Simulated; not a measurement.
# ReK, PBEsol with spin-orbit coupling: a self-consistent calculation at fixed positions

Program: an electronic-structure code (development build), plane waves with its own PAW datasets. The cell is a known structure type with other elements put in, then strained and with its atoms displaced. It was generated, and needn't be a real material.

## Input

Lengths are in Å, energies in eV and positions fractional. Keys for the starting density, mixing and convergence are left out.

```yaml
crystal:
  lattice:
    - [3.677495, 0.001332, -0.048221]
    - [0.001332, 3.959505, 0.031579]
    - [-0.048221, 0.031579, 3.804674]
  atoms:
    - { symbol: Re, position: [0.060284, 0.983119, 0.018633], spin: 2, spin_axis: [0.99991, 0.00036, -0.01311] }
    - { symbol: K, position: [0.494424, 0.479798, 0.50454] }
kpoints:
  mp_grid: { grid: [5, 5, 5], shift: [0.5, 0.0, 0.5] }
magnetization:
  noncollinear: true
  spin_orbit: true
scf:
  occupations: { method: fermi_dirac }
hamiltonian:
  pseudopotentials: { kind: paw_fr }
  xc: pbesol
basis:
  ecutwfc: 420
```

## Result

- Free energy: -12273.4441 eV per cell, -6136.7221 eV per atom (its zero depends on the PAW datasets)
- Energy extrapolated to zero smearing: -12273.4074 eV per cell
- Valence electrons: 24
- k-points at the start of the run: 125
- Spin: spinor wavefunctions
- Total spin moment of the cell: about (0.0, 3.1, 0.2) μB

Electrons near each atom are the smooth valence density's integral over a sphere (radii in Å: Re 1.40, K 1.40). The spheres may overlap, only waves up to 11 Å⁻¹ are summed, and the values aren't ionic charges. The spin moments are the program's own, under a smooth weight round each atom that overlaps its neighbours', so an atom can show some of a neighbour's spin and they needn't add up to the total.

| Atom | Electrons | Spin moment (x, y, z), μB |
|---|---|---|
| Re 1 | 13.10 | -0.01, 1.96, 0.15 |
| K 2 | 7.97 | 0.00, 0.06, 0.00 |

Long-wave Fourier components of the smooth valence density, as its integral over the cell times exp(-iG·r), in electrons:

| h k l | d, Å | Re | Im |
|---|---|---|---|
| 0 1 0 | 3.959 | 4.19 | 0.32 |
| 0 0 1 | 3.803 | 3.99 | -1.01 |
| 1 0 0 | 3.677 | 3.23 | -3.84 |
| 0 1 1 | 2.765 | 12.0 | 0.37 |
| 0 1 -1 | 2.721 | 11.6 | 2.32 |
| 1 1 0 | 2.695 | 11.4 | -1.22 |
| 1 -1 0 | 2.693 | 10.9 | -3.78 |
| 1 0 -1 | 2.678 | 11.4 | -1.58 |
| 1 0 1 | 2.610 | 10.5 | -3.29 |
| 1 -1 -1 | 2.229 | 1.61 | -1.76 |
| 1 1 -1 | 2.207 | 1.93 | -1.51 |
| 1 1 1 | 2.191 | 1.54 | -2.50 |
| 1 -1 1 | 2.167 | 0.97 | -2.58 |
| 0 2 0 | 1.980 | 7.27 | 1.69 |

This state isn't known to be the ground state.
